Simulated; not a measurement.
# Sn4Ni4Y4, PBE: a self-consistent calculation at fixed positions

Program: an electronic-structure code (development build), plane waves with its own PAW datasets. The cell is strained, with displaced atoms. It was generated, and needn't be a real material.

## Input

Lengths are in Å, energies in eV and positions fractional. Keys for the starting density, mixing and convergence are left out.

```yaml
crystal:
  lattice:
    - [7.100613, -0.134647, -0.055964]
    - [-0.083875, 4.33917, 0.0021]
    - [-0.060268, 0.00363, 7.893802]
  atoms:
    - { symbol: Sn, position: [0.314516, 0.258293, 0.424885] }
    - { symbol: Sn, position: [0.186432, 0.747069, 0.905892] }
    - { symbol: Sn, position: [0.836448, 0.278287, 0.076013] }
    - { symbol: Sn, position: [0.682375, 0.817123, 0.583804] }
    - { symbol: Ni, position: [0.209556, 0.223363, 0.08176] }
    - { symbol: Ni, position: [0.31347, 0.713285, 0.606502] }
    - { symbol: Ni, position: [0.713408, 0.216385, 0.43299] }
    - { symbol: Ni, position: [0.792764, 0.74197, 0.917046] }
    - { symbol: "Y", position: [0.017877, 0.231801, 0.708214] }
    - { symbol: "Y", position: [0.512728, 0.774717, 0.205013] }
    - { symbol: "Y", position: [0.486043, 0.220037, 0.794441] }
    - { symbol: "Y", position: [0.029179, 0.749357, 0.280441] }
kpoints:
  mp_grid: { grid: [3, 4, 3], shift: [0.5, 0.5, 0.0] }
magnetization:
  spin_polarized: false
scf:
  occupations: { method: fermi_dirac }
  lower_state_search: "off"
hamiltonian:
  pseudopotentials: { kind: paw }
  xc: pbe
basis:
  ecutwfc: 420
```

## Result

- Free energy: -62856.2901 eV per cell, -5238.0242 eV per atom (its zero depends on the PAW datasets)
- Energy extrapolated to zero smearing: -62856.1824 eV per cell
- Valence electrons: 172
- k-points at the start of the run: 18
- Spin: not polarised

Electrons near each atom are the smooth valence density's integral over a sphere (radii in Å: Sn 1.40, Ni 1.38, Y 1.40). The spheres may overlap, only waves up to 11 Å⁻¹ are summed, and the values aren't ionic charges.

| Atom | Electrons |
|---|---|
| Sn 1 | 12.48 |
| Sn 2 | 12.60 |
| Sn 3 | 12.53 |
| Sn 4 | 12.72 |
| Ni 5 | 17.71 |
| Ni 6 | 17.81 |
| Ni 7 | 17.87 |
| Ni 8 | 17.68 |
| Y 9 | 8.97 |
| Y 10 | 8.86 |
| Y 11 | 8.95 |
| Y 12 | 8.90 |

Long-wave Fourier components of the smooth valence density, as its integral over the cell times exp(-iG·r), in electrons:

| h k l | d, Å | Re | Im |
|---|---|---|---|
| 0 0 1 | 7.893 | 1.26 | 5.50 |
| 1 0 0 | 7.096 | -0.60 | -2.92 |
| 1 0 -1 | 5.318 | 23.2 | 0.91 |
| 1 0 1 | 5.237 | 25.8 | -4.91 |
| 0 1 0 | 4.337 | 6.60 | -0.58 |
| 0 0 2 | 3.946 | 25.6 | -3.78 |
| 0 1 1 | 3.802 | -26.2 | 1.96 |
| 0 1 -1 | 3.800 | 20.3 | 4.27 |
| 1 -1 0 | 3.765 | -1.38 | 8.90 |
| 1 1 0 | 3.639 | -4.26 | 2.60 |
| 2 0 0 | 3.548 | -48.2 | 2.15 |
| 1 0 -2 | 3.472 | 18.7 | 6.13 |
| 1 0 2 | 3.426 | -18.9 | 10.5 |
| 1 -1 -1 | 3.410 | 23.1 | -11.7 |

This state isn't known to be the ground state.
